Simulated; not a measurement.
# N2C, revPBE: a self-consistent calculation at fixed positions

Program: an electronic-structure code (development build), plane waves with its own PAW datasets. The cell is a crystal's, with a point defect. It was generated, and needn't be a real material.

## Input

Lengths are in Å, energies in eV and positions fractional. Keys for the starting density, mixing and convergence are left out.

```yaml
crystal:
  lattice:
    - [1.985997, 3.607571, 0.000847]
    - [-2.067828, 3.654816, 0.031267]
    - [-2.078903, 1.257393, 5.111751]
  atoms:
    - { symbol: "N", position: [0.131077, 0.785548, 0.243936] }
    - { symbol: "N", position: [0.91514, 0.181219, 0.746988] }
    - { symbol: C, position: [0.013781, 0.009629, 0.987381] }
kpoints:
  mp_grid: { grid: [5, 6, 4], shift: [0.5, 0.5, 0.5] }
magnetization:
  spin_polarized: false
scf:
  occupations: { method: fermi_dirac, width: 0.0943 }
  lower_state_search: "off"
hamiltonian:
  pseudopotentials: { kind: paw }
  xc: revpbe
basis:
  ecutwfc: 420
```

## Result

- Free energy: -1017.4404 eV per cell, -339.1468 eV per atom (its zero depends on the PAW datasets)
- Energy extrapolated to zero smearing: -1017.3398 eV per cell
- Valence electrons: 14
- k-points at the start of the run: 60
- Spin: not polarised

Electrons near each atom are the smooth valence density's integral over a sphere (radii in Å: N 1.02, C 1.06). The spheres may overlap, only waves up to 11 Å⁻¹ are summed, and the values aren't ionic charges.

| Atom | Electrons |
|---|---|
| N 1 | 4.76 |
| N 2 | 4.98 |
| C 3 | 4.96 |

Long-wave Fourier components of the smooth valence density, as its integral over the cell times exp(-iG·r), in electrons:

| h k l | d, Å | Re | Im |
|---|---|---|---|
| 0 0 1 | 5.091 | 3.01 | 0.28 |
| 1 1 0 | 3.525 | 8.68 | -0.64 |
| 0 1 1 | 3.493 | 9.38 | 1.00 |
| 1 0 0 | 3.410 | 7.97 | -0.99 |
| 1 1 1 | 3.290 | 6.14 | -0.17 |
| 0 1 0 | 3.215 | 4.47 | 0.05 |
| 1 0 -1 | 3.196 | 6.54 | -1.17 |
| 0 1 2 | 2.632 | 0.08 | -0.07 |
| 1 1 -1 | 2.619 | -1.25 | -0.25 |
| 1 0 1 | 2.571 | -1.67 | 0.44 |
| 0 0 2 | 2.545 | -3.67 | 0.01 |
| 1 1 2 | 2.347 | -2.60 | -0.01 |
| 1 0 -2 | 2.313 | -2.21 | 0.35 |
| 0 1 -1 | 2.302 | -3.04 | -0.60 |

This state isn't known to be the ground state.
